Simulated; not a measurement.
# Tl, r2SCAN: a self-consistent calculation at fixed positions

Program: an electronic-structure code (development build), plane waves with its own PAW datasets. The system is an isolated atom, molecule or cluster in a periodic box.

## Input

Lengths are in Å, energies in eV and positions fractional. Keys for the starting density, mixing and convergence are left out.

```yaml
crystal:
  lattice:
    - [8.416417, 0.0, 0.0]
    - [0.0, 9.581043, 0.0]
    - [0.0, 0.0, 11.02092]
  atoms:
    - { symbol: Tl, position: [0.458615, 0.614199, 0.650617] }
kpoints:
  mp_grid: { grid: [1, 1, 1], shift: [0.0, 0.0, 0.0] }
magnetization:
  spin_polarized: false
scf:
  occupations: { method: cold, width: 0.0363 }
  lower_state_search: "off"
hamiltonian:
  pseudopotentials: { kind: paw }
  xc: r2scan
basis:
  ecutwfc: 500
```

## Result

- Free energy: -11456.0860 eV per cell, -11456.0860 eV per atom (its zero depends on the PAW datasets)
- Energy extrapolated to zero smearing: -11456.0821 eV per cell
- Valence electrons: 13
- k-points at the start of the run: 1
- Spin: not polarised

Electrons near each atom are the smooth valence density's integral over a sphere (radii in Å: Tl 1.40). The spheres may overlap, only waves up to 11 Å⁻¹ are summed, and the values aren't ionic charges.

| Atom | Electrons |
|---|---|
| Tl 1 | 11.14 |

Long-wave Fourier components of the smooth valence density, as its integral over the cell times exp(-iG·r), in electrons:

| h k l | d, Å | Re | Im |
|---|---|---|---|
| 0 0 1 | 11.021 | -7.06 | 9.80 |
| 0 1 0 | 9.581 | -9.14 | 7.97 |
| 1 0 0 | 8.416 | -11.5 | -3.05 |
| 0 1 1 | 7.231 | -1.05 | -11.3 |
| 0 1 -1 | 7.231 | 11.0 | 2.57 |
| 1 0 1 | 6.689 | 8.60 | -7.05 |
| 1 0 -1 | 6.689 | 3.96 | 10.4 |
| 1 1 0 | 6.323 | 9.99 | -4.92 |
| 1 -1 0 | 6.323 | 6.22 | 9.23 |
| 0 0 2 | 5.511 | -3.17 | -9.52 |
| 1 1 1 | 5.485 | -1.74 | 10.3 |
| 1 1 -1 | 5.485 | -9.24 | -4.92 |
| 1 -1 1 | 5.485 | -10.5 | -0.33 |
| 1 -1 -1 | 5.485 | 3.62 | -9.82 |

This state isn't known to be the ground state.
